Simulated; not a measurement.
# YAg4Sb2, HSE06: a self-consistent calculation at fixed positions

Program: an electronic-structure code (development build), plane waves with its own PAW datasets. The cell is a known structure type with other elements put in, then strained and with its atoms displaced. It was generated, and needn't be a real material.

## Input

Lengths are in Å, energies in eV and positions fractional. Keys for the starting density, mixing and convergence are left out.

```yaml
crystal:
  lattice:
    - [2.261144, 3.884095, -0.003823]
    - [-2.352231, 3.936684, 0.024553]
    - [-0.019073, -2.586076, 8.143501]
  atoms:
    - { symbol: "Y", position: [0.976275, 0.106333, 0.01622] }
    - { symbol: Ag, position: [0.116839, 0.215049, 0.430163] }
    - { symbol: Ag, position: [0.859747, 0.898643, 0.570059] }
    - { symbol: Ag, position: [0.365185, 0.487648, 0.312639] }
    - { symbol: Ag, position: [0.481665, 0.584539, 0.664924] }
    - { symbol: Sb, position: [0.260686, 0.287225, 0.763167] }
    - { symbol: Sb, position: [0.805634, 0.77477, 0.207871] }
kpoints:
  mp_grid: { grid: [3, 3, 1], shift: [0, 0, 0] }
magnetization:
  spin_polarized: false
scf:
  occupations: { method: gaussian, width: 0.0114 }
hamiltonian:
  pseudopotentials: { kind: paw }
  xc: hse06
basis:
  ecutwfc: 420
```

## Result

The hybrid ran on the mesh above. Its free energy and density were then corrected to a 5×5×3 mesh, by adding the change that a PBE run showed between the two meshes.

- Free energy: -47203.6479 eV per cell, -6743.3783 eV per atom (its zero depends on the PAW datasets)
- Valence electrons: 117
- k-points at the start of the run: 5
- Spin: not polarised

Electrons near each atom are the smooth valence density's integral over a sphere (radii in Å: Y 1.40, Ag 1.40, Sb 1.40). The spheres may overlap, only waves up to 11 Å⁻¹ are summed, and the values aren't ionic charges.

| Atom | Electrons |
|---|---|
| Y 1 | 8.78 |
| Ag 2 | 18.23 |
| Ag 3 | 18.22 |
| Ag 4 | 18.44 |
| Ag 5 | 18.37 |
| Sb 6 | 13.32 |
| Sb 7 | 13.49 |

Long-wave Fourier components of the smooth valence density, as its integral over the cell times exp(-iG·r), in electrons:

| h k l | d, Å | Re | Im |
|---|---|---|---|
| 0 0 1 | 8.150 | -33.9 | -1.64 |
| 0 0 2 | 4.075 | -12.2 | -7.75 |
| 0 1 0 | 3.969 | -8.00 | -3.32 |
| 1 0 0 | 3.878 | 5.45 | -10.9 |
| 1 1 -1 | 3.857 | -7.74 | -9.92 |
| 0 1 -1 | 3.798 | 1.03 | -2.16 |
| 1 0 -1 | 3.753 | -2.37 | 15.4 |
| 1 1 0 | 3.729 | 1.99 | 12.5 |
| 0 1 1 | 3.375 | 5.66 | 1.37 |
| 1 0 1 | 3.296 | 1.85 | -2.42 |
| 1 1 -2 | 3.286 | -2.70 | -4.40 |
| 0 1 -2 | 3.082 | 0.35 | -0.76 |
| 1 0 -2 | 3.077 | 0.69 | 7.30 |
| 1 1 1 | 3.061 | 2.86 | 0.51 |

This state isn't known to be the ground state.
